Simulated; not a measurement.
# CdInS2, a composed functional: a self-consistent calculation at fixed positions

Program: an electronic-structure code (development build), plane waves with its own PAW datasets. The cell is a known structure type with other elements put in, at an estimated volume. It was generated, and needn't be a real material.

## Input

Lengths are in Å, energies in eV and positions fractional. Keys for the starting density, mixing and convergence are left out.

```yaml
crystal:
  lattice:
    - [1.827346, 3.165053, 0.0]
    - [-1.827346, 3.165053, 0.0]
    - [0.0, 0.0, 6.828106]
  atoms:
    - { symbol: Cd, position: [0.0, 0.0, 0.0] }
    - { symbol: In, position: [0.0, 0.0, 0.5] }
    - { symbol: S, position: [0.3333, 0.3334, 0.245] }
    - { symbol: S, position: [0.6667, 0.6666, 0.755] }
kpoints:
  mp_grid: { grid: [3, 3, 2], shift: [0, 0, 0] }
magnetization:
  spin_polarized: false
scf:
  occupations: { method: fermi_dirac, width: 0.1359 }
hamiltonian:
  pseudopotentials: { kind: paw }
  xc:
    exchange: pbe
    correlation: pbe
    exx: { coeff: 0.236, omega: 0.256 }
basis:
  ecutwfc: 420
```

## Result

The hybrid ran on the mesh above. Its free energy and density were then corrected to a 6×6×3 mesh, by adding the change that a PBE run showed between the two meshes.

- Free energy: -15665.9667 eV per cell, -3916.4917 eV per atom (its zero depends on the PAW datasets)
- Valence electrons: 45
- k-points at the start of the run: 8
- Spin: not polarised

Electrons near each atom are the smooth valence density's integral over a sphere (radii in Å: Cd 1.40, In 1.40, S 1.32). The spheres may overlap, only waves up to 11 Å⁻¹ are summed, and the values aren't ionic charges.

| Atom | Electrons |
|---|---|
| Cd 1 | 18.70 |
| In 2 | 11.39 |
| S 3 | 5.37 |
| S 4 | 5.37 |

Long-wave Fourier components of the smooth valence density, as its integral over the cell times exp(-iG·r), in electrons:

| h k l | d, Å | Re | Im |
|---|---|---|---|
| 0 0 1 | 6.828 | 7.17 | 0.00 |
| 0 0 2 | 3.414 | 16.4 | 0.00 |
| 0 1 0 | 3.165 | 18.9 | 0.00 |
| 1 0 0 | 3.165 | 18.9 | 0.00 |
| 1 1 0 | 3.165 | 18.9 | 0.00 |
| 0 1 1 | 2.872 | 1.51 | 0.00 |
| 0 1 -1 | 2.872 | 9.93 | 0.00 |
| 1 0 1 | 2.872 | 1.51 | 0.00 |
| 1 0 -1 | 2.872 | 9.93 | 0.00 |
| 1 1 1 | 2.872 | 9.93 | 0.00 |
| 1 1 -1 | 2.872 | 1.51 | 0.00 |
| 0 1 2 | 2.321 | 18.1 | 0.00 |
| 0 1 -2 | 2.321 | 18.3 | 0.00 |
| 1 0 2 | 2.321 | 18.1 | 0.00 |

This state isn't known to be the ground state.
